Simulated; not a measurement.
# Sm4In2, PBE: a self-consistent calculation at fixed positions

Program: an electronic-structure code (development build), plane waves with its own PAW datasets. The cell is strained, with displaced atoms. It was generated, and needn't be a real material.

## Input

Lengths are in Å, energies in eV and positions fractional. Keys for the starting density, mixing and convergence are left out.

```yaml
crystal:
  lattice:
    - [2.679577, 4.647603, -0.001249]
    - [-2.679672, 4.647658, -0.000273]
    - [-0.001218, -0.001096, 6.694799]
  atoms:
    - { symbol: Sm, position: [0.308318, 0.349102, 0.789391], spin: 5.0 }
    - { symbol: Sm, position: [0.652496, 0.680945, 0.272446], spin: 5.0 }
    - { symbol: In, position: [0.357092, 0.344731, 0.215883] }
    - { symbol: In, position: [0.650523, 0.684184, 0.755769] }
    - { symbol: Sm, position: [0.03521, 0.005117, 0.998729], spin: 5.0 }
    - { symbol: Sm, position: [0.986323, 0.990547, 0.467912], spin: 5.0 }
kpoints:
  mp_grid: { grid: [4, 4, 3], shift: [0.5, 0.5, 0.0] }
magnetization:
  spin_polarized: true
scf:
  occupations: { method: fermi_dirac, width: 0.0179 }
hamiltonian:
  pseudopotentials: { kind: paw }
  xc: pbe
basis:
  ecutwfc: 420
```

## Result

- Free energy: -44174.7769 eV per cell, -7362.4628 eV per atom (its zero depends on the PAW datasets)
- Energy extrapolated to zero smearing: -44174.7593 eV per cell
- Valence electrons: 90
- k-points at the start of the run: 24
- Spin: collinear
- Total spin moment of the cell: about 24.2 μB

Electrons near each atom are the smooth valence density's integral over a sphere (radii in Å: Sm 1.40, In 1.40). The spheres may overlap, only waves up to 11 Å⁻¹ are summed, and the values aren't ionic charges. The spin moments are the program's own, from other spheres that don't overlap.

| Atom | Electrons | Spin moment, μB |
|---|---|---|
| Sm 1 | 13.87 | 5.59 |
| Sm 2 | 13.87 | 5.66 |
| In 3 | 11.68 | -0.01 |
| In 4 | 11.60 | -0.01 |
| Sm 5 | 13.86 | 5.77 |
| Sm 6 | 13.83 | 5.80 |

Long-wave Fourier components of the smooth valence density, as its integral over the cell times exp(-iG·r), in electrons:

| h k l | d, Å | Re | Im |
|---|---|---|---|
| 0 0 1 | 6.695 | 4.62 | -2.70 |
| 1 1 0 | 4.648 | 2.66 | -0.69 |
| 0 1 0 | 4.643 | 2.10 | 2.36 |
| 1 0 0 | 4.643 | 0.12 | -2.72 |
| 1 1 -1 | 3.818 | -0.46 | 5.27 |
| 1 1 1 | 3.817 | -2.44 | -3.57 |
| 1 0 -1 | 3.816 | -5.53 | -8.70 |
| 0 1 1 | 3.816 | 0.41 | -8.04 |
| 0 1 -1 | 3.815 | -4.18 | -3.44 |
| 1 0 1 | 3.814 | 2.57 | -7.60 |
| 0 0 2 | 3.347 | -15.1 | 8.25 |
| 1 1 -2 | 2.717 | 26.2 | -0.85 |
| 1 0 -2 | 2.716 | 30.8 | -3.58 |
| 1 1 2 | 2.716 | 29.2 | 0.45 |

This state isn't known to be the ground state. An open f shell has many self-consistent states, and a run often ends in a higher one.
